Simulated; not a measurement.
# AgTl2, PBE: a self-consistent calculation at fixed positions

Program: an electronic-structure code (development build), plane waves with its own PAW datasets. The cell is a known structure type with other elements put in, then strained and with its atoms displaced. It was generated, and needn't be a real material.

## Input

Lengths are in Å, energies in eV and positions fractional. Keys for the starting density, mixing and convergence are left out.

```yaml
crystal:
  lattice:
    - [4.017539, -0.102726, -0.003314]
    - [-2.097732, 3.432526, -0.008486]
    - [0.054031, -2.272759, 6.116813]
  atoms:
    - { symbol: Ag, position: [0.973963, 0.94305, 0.995192] }
    - { symbol: Tl, position: [0.220311, 0.472308, 0.750068] }
    - { symbol: Tl, position: [0.759361, 0.48428, 0.247456] }
kpoints:
  mp_grid: { grid: [5, 6, 3], shift: [0.0, 0.5, 0.5] }
magnetization:
  spin_polarized: false
scf:
  occupations: { method: fermi_dirac, width: 0.0181 }
  lower_state_search: "off"
hamiltonian:
  pseudopotentials: { kind: paw }
  xc: pbe
basis:
  ecutwfc: 420
```

## Result

- Free energy: -30477.7897 eV per cell, -10159.2632 eV per atom (its zero depends on the PAW datasets)
- Energy extrapolated to zero smearing: -30477.7882 eV per cell
- Valence electrons: 45
- k-points at the start of the run: 45
- Spin: not polarised

Electrons near each atom are the smooth valence density's integral over a sphere (radii in Å: Ag 1.40, Tl 1.40). The spheres may overlap, only waves up to 11 Å⁻¹ are summed, and the values aren't ionic charges.

| Atom | Electrons |
|---|---|
| Ag 1 | 18.26 |
| Tl 2 | 11.31 |
| Tl 3 | 11.31 |

Long-wave Fourier components of the smooth valence density, as its integral over the cell times exp(-iG·r), in electrons:

| h k l | d, Å | Re | Im |
|---|---|---|---|
| 0 0 1 | 6.110 | 17.2 | 0.52 |
| 1 -1 0 | 3.467 | 12.3 | -2.59 |
| 0 1 -1 | 3.325 | 12.1 | 4.28 |
| 1 0 0 | 3.316 | 15.2 | 2.33 |
| 1 -1 1 | 3.297 | -1.80 | -1.22 |
| 1 0 -1 | 3.171 | -1.45 | 0.94 |
| 0 1 0 | 3.163 | -2.13 | 2.62 |
| 0 0 2 | 3.055 | -1.31 | 0.55 |
| 1 -1 -1 | 2.795 | 24.2 | -3.67 |
| 0 1 -2 | 2.727 | 23.4 | 4.91 |
| 1 0 1 | 2.711 | 23.5 | 3.11 |
| 1 -1 2 | 2.545 | 11.6 | -1.51 |
| 1 0 -2 | 2.489 | 9.16 | 1.03 |
| 0 1 1 | 2.477 | 10.2 | 4.10 |

This state isn't known to be the ground state.
